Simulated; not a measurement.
# YC6Ba2Nb, a composed functional: a self-consistent calculation at fixed positions

Program: an electronic-structure code (development build), plane waves with its own PAW datasets. The cell is a known structure type with other elements put in, then strained and with its atoms displaced. It was generated, and needn't be a real material.

## Input

Lengths are in Å, energies in eV and positions fractional. Keys for the starting density, mixing and convergence are left out.

```yaml
crystal:
  lattice:
    - [6.9e-05, 4.112171, 4.111302]
    - [4.109757, 0.002419, 4.108952]
    - [4.109584, 4.109648, 0.002592]
  atoms:
    - { symbol: "Y", position: [0.98938, 0.988496, 0.017968] }
    - { symbol: C, position: [0.715604, 0.262065, 0.284868] }
    - { symbol: C, position: [0.26446, 0.713367, 0.264991] }
    - { symbol: C, position: [0.270411, 0.707945, 0.745379] }
    - { symbol: C, position: [0.732621, 0.265444, 0.753299] }
    - { symbol: C, position: [0.254243, 0.265626, 0.733869] }
    - { symbol: C, position: [0.748336, 0.74381, 0.257691] }
    - { symbol: Ba, position: [0.237591, 0.247566, 0.241698] }
    - { symbol: Ba, position: [0.726378, 0.756505, 0.776266] }
    - { symbol: Nb, position: [0.495004, 0.519732, 0.479188] }
kpoints:
  mp_grid: { grid: [4, 4, 4], shift: [0.0, 0.0, 0.0] }
magnetization:
  spin_polarized: false
scf:
  occupations: { method: fermi_dirac }
  lower_state_search: "off"
hamiltonian:
  pseudopotentials: { kind: paw }
  xc:
    exchange: { pbe: { weight: 1.0, kappa: 0.591, mu: 0.2172 } }
    correlation: pbesol
total_charge: 1
basis:
  ecutwfc: 420
```

## Result

- Free energy: -21807.3520 eV per cell, -2180.7352 eV per atom (its zero depends on the PAW datasets)
- Energy extrapolated to zero smearing: -21807.2684 eV per cell
- Valence electrons: 67
- k-points at the start of the run: 36
- Spin: not polarised

Electrons near each atom are the smooth valence density's integral over a sphere (radii in Å: Y 1.40, C 1.06, Ba 1.40, Nb 1.40). The spheres may overlap, only waves up to 11 Å⁻¹ are summed, and the values aren't ionic charges.

| Atom | Electrons |
|---|---|
| Y 1 | 9.91 |
| C 2 | 3.68 |
| C 3 | 3.79 |
| C 4 | 3.64 |
| C 5 | 3.48 |
| C 6 | 3.49 |
| C 7 | 3.73 |
| Ba 8 | 7.49 |
| Ba 9 | 7.49 |
| Nb 10 | 13.08 |

Long-wave Fourier components of the smooth valence density, as its integral over the cell times exp(-iG·r), in electrons:

| h k l | d, Å | Re | Im |
|---|---|---|---|
| 1 1 1 | 4.747 | -3.74 | -0.24 |
| 1 0 0 | 4.747 | -4.13 | 0.15 |
| 0 1 0 | 4.743 | -4.00 | 1.70 |
| 0 0 1 | 4.743 | -1.92 | -2.26 |
| 1 0 1 | 4.110 | 11.2 | 0.61 |
| 0 1 1 | 4.110 | 11.6 | 0.57 |
| 1 1 0 | 4.109 | 11.1 | 0.60 |
| 2 1 1 | 2.907 | 13.7 | 2.35 |
| 1 -1 0 | 2.906 | 14.0 | 2.39 |
| 1 1 2 | 2.906 | 13.7 | 1.08 |
| 1 2 1 | 2.906 | 13.8 | 0.14 |
| 1 0 -1 | 2.906 | 13.8 | 1.21 |
| 0 1 -1 | 2.904 | 13.5 | 0.08 |
| 2 0 1 | 2.479 | -1.08 | -0.90 |

This state isn't known to be the ground state.
